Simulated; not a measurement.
# Pt6Eu2As2, r2SCAN: a self-consistent calculation at fixed positions

Program: an electronic-structure code (development build), plane waves with its own PAW datasets. The cell is a known structure type with other elements put in, then strained and with its atoms displaced. It was generated, and needn't be a real material.

## Input

Lengths are in Å, energies in eV and positions fractional. Keys for the starting density, mixing and convergence are left out.

```yaml
crystal:
  lattice:
    - [5.638656, -0.006856, 0.012595]
    - [-0.006856, 5.798027, 0.088574]
    - [0.011886, 0.083584, 5.364382]
  atoms:
    - { symbol: Pt, position: [0.99903, 0.50616, 0.173886] }
    - { symbol: Pt, position: [0.50023, 0.987371, 0.838223] }
    - { symbol: Pt, position: [0.234498, 0.263405, 0.497544] }
    - { symbol: Pt, position: [0.264172, 0.757893, 0.50148] }
    - { symbol: Pt, position: [0.746116, 0.737434, 0.499635] }
    - { symbol: Pt, position: [0.74542, 0.252776, 0.492148] }
    - { symbol: Eu, position: [0.005611, 0.027231, 0.00983] }
    - { symbol: Eu, position: [0.489399, 0.503148, 0.985941] }
    - { symbol: As, position: [0.982013, 0.488482, 0.733915] }
    - { symbol: As, position: [0.509202, 0.012885, 0.275591] }
kpoints:
  mp_grid: { grid: [3, 3, 4], shift: [0.5, 0.0, 0.5] }
magnetization:
  spin_polarized: false
scf:
  occupations: { method: fermi_dirac }
  lower_state_search: standard
hamiltonian:
  pseudopotentials: { kind: paw }
  xc: r2scan
basis:
  ecutwfc: 500
```

## Result

- Free energy: -102503.2032 eV per cell, -10250.3203 eV per atom (its zero depends on the PAW datasets)
- Energy extrapolated to zero smearing: -102503.0734 eV per cell
- Valence electrons: 172
- k-points at the start of the run: 18
- Spin: not polarised

Electrons near each atom are the smooth valence density's integral over a sphere (radii in Å: Pt 1.40, Eu 1.40, As 1.40). The spheres may overlap, only waves up to 11 Å⁻¹ are summed, and the values aren't ionic charges.

| Atom | Electrons |
|---|---|
| Pt 1 | 17.39 |
| Pt 2 | 17.32 |
| Pt 3 | 17.30 |
| Pt 4 | 17.25 |
| Pt 5 | 17.33 |
| Pt 6 | 17.40 |
| Eu 7 | 14.75 |
| Eu 8 | 14.75 |
| As 9 | 15.06 |
| As 10 | 15.08 |

Long-wave Fourier components of the smooth valence density, as its integral over the cell times exp(-iG·r), in electrons:

| h k l | d, Å | Re | Im |
|---|---|---|---|
| 0 1 0 | 5.796 | -2.29 | -2.31 |
| 1 0 0 | 5.639 | -0.74 | 1.04 |
| 0 0 1 | 5.362 | -21.8 | -0.98 |
| 1 -1 0 | 4.047 | -26.9 | 4.03 |
| 1 1 0 | 4.037 | -26.5 | -6.35 |
| 0 1 1 | 3.998 | 0.13 | -2.31 |
| 1 0 1 | 3.895 | 0.51 | -3.43 |
| 1 0 -1 | 3.877 | 0.39 | 0.47 |
| 0 1 -1 | 3.877 | 3.38 | 0.91 |
| 1 1 1 | 3.264 | 15.6 | 1.32 |
| 1 -1 -1 | 3.259 | 12.6 | 0.28 |
| 1 -1 1 | 3.202 | 10.3 | 2.15 |
| 1 1 -1 | 3.187 | 6.76 | 0.40 |
| 0 2 0 | 2.898 | 16.4 | -1.27 |

This state isn't known to be the ground state.
